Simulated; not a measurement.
# O, PBE: a self-consistent calculation at fixed positions

Program: an electronic-structure code (development build), plane waves with its own PAW datasets. The system is an isolated atom, molecule or cluster in a periodic box.

## Input

Lengths are in Å, energies in eV and positions fractional. Keys for the starting density, mixing and convergence are left out.

```yaml
crystal:
  lattice:
    - [8.480329, 0.0, 0.0]
    - [0.0, 8.848849, 0.0]
    - [0.0, 0.0, 8.768716]
  atoms:
    - { symbol: O, position: [0.5, 0.5, 0.5], spin: 2.0 }
kpoints:
  mp_grid: { grid: [1, 1, 1], shift: [0.0, 0.0, 0.0] }
magnetization:
  spin_polarized: true
scf:
  occupations: { method: fermi_dirac }
hamiltonian:
  pseudopotentials: { kind: paw }
  xc: pbe
basis:
  ecutwfc: 420
```

## Result

- Free energy: -561.8447 eV per cell, -561.8447 eV per atom (its zero depends on the PAW datasets)
- Energy extrapolated to zero smearing: -561.8405 eV per cell
- Valence electrons: 6
- k-points at the start of the run: 1 (the crystal's symmetry wasn't imposed)
- Spin: collinear
- Total spin moment of the cell: about 2.0 μB

Electrons near each atom are the smooth valence density's integral over a sphere (radii in Å: O 0.95). The spheres may overlap, only waves up to 11 Å⁻¹ are summed, and the values aren't ionic charges. The spin moments are the program's own, from other spheres that don't overlap.

| Atom | Electrons | Spin moment, μB |
|---|---|---|
| O 1 | 5.02 | 2.00 |

Long-wave Fourier components of the smooth valence density, as its integral over the cell times exp(-iG·r), in electrons:

| h k l | d, Å | Re | Im |
|---|---|---|---|
| 0 1 0 | 8.849 | -5.76 | 0.00 |
| 0 0 1 | 8.769 | -5.71 | 0.00 |
| 1 0 0 | 8.480 | -5.71 | 0.00 |
| 0 1 1 | 6.229 | 5.49 | 0.00 |
| 0 1 -1 | 6.229 | 5.48 | 0.00 |
| 1 1 0 | 6.123 | 5.49 | 0.00 |
| 1 -1 0 | 6.123 | 5.49 | 0.00 |
| 1 0 1 | 6.096 | 5.39 | 0.00 |
| 1 0 -1 | 6.096 | 5.50 | 0.00 |
| 1 1 1 | 5.020 | -5.19 | 0.00 |
| 1 1 -1 | 5.020 | -5.29 | 0.00 |
| 1 -1 1 | 5.020 | -5.18 | 0.00 |
| 1 -1 -1 | 5.020 | -5.29 | 0.00 |
| 0 2 0 | 4.424 | 5.11 | 0.00 |

This state isn't known to be the ground state.
